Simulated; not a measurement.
# MgRe, r2SCAN: a self-consistent calculation at fixed positions

Program: an electronic-structure code (development build), plane waves with its own PAW datasets. The cell is a known structure type with other elements put in, at an estimated volume. It was generated, and needn't be a real material.

## Input

Lengths are in Å, energies in eV and positions fractional. Keys for the starting density, mixing and convergence are left out.

```yaml
crystal:
  lattice:
    - [0.0, 2.33886711, 2.33886711]
    - [2.33886711, 0.0, 2.33886711]
    - [2.33886711, 2.33886711, 0.0]
  atoms:
    - { symbol: Mg, position: [0.0, 0.0, 0.0] }
    - { symbol: Re, position: [0.5, 0.5, 0.5] }
kpoints:
  mp_grid: { grid: [7, 7, 7], shift: [0.0, 0.0, 0.0] }
magnetization:
  spin_polarized: false
scf:
  occupations: { method: fermi_dirac }
  lower_state_search: "off"
hamiltonian:
  pseudopotentials: { kind: paw }
  xc: r2scan
basis:
  ecutwfc: 500
```

## Result

- Free energy: -12802.2295 eV per cell, -6401.1147 eV per atom (its zero depends on the PAW datasets)
- Energy extrapolated to zero smearing: -12802.2209 eV per cell
- Valence electrons: 25
- k-points at the start of the run: 20
- Spin: not polarised

Electrons near each atom are the smooth valence density's integral over a sphere (radii in Å: Mg 1.40, Re 1.40). The spheres may overlap, only waves up to 11 Å⁻¹ are summed, and the values aren't ionic charges.

| Atom | Electrons |
|---|---|
| Mg 1 | 10.80 |
| Re 2 | 13.96 |

Long-wave Fourier components of the smooth valence density, as its integral over the cell times exp(-iG·r), in electrons:

| h k l | d, Å | Re | Im |
|---|---|---|---|
| 0 0 1 | 2.701 | -0.52 | 0.00 |
| 0 1 0 | 2.701 | -0.52 | 0.00 |
| 1 0 0 | 2.701 | -0.52 | 0.00 |
| 1 1 1 | 2.701 | -0.52 | 0.00 |
| 0 1 1 | 2.339 | 12.3 | 0.00 |
| 1 0 1 | 2.339 | 12.3 | 0.00 |
| 1 1 0 | 2.339 | 12.3 | 0.00 |
| 0 1 -1 | 1.654 | 7.98 | 0.00 |
| 1 0 -1 | 1.654 | 7.98 | 0.00 |
| 1 1 2 | 1.654 | 7.98 | 0.00 |
| 1 2 1 | 1.654 | 7.98 | 0.00 |
| 1 -1 0 | 1.654 | 7.98 | 0.00 |
| 2 1 1 | 1.654 | 7.98 | 0.00 |
| 0 1 2 | 1.410 | 2.37 | 0.00 |

This state isn't known to be the ground state.
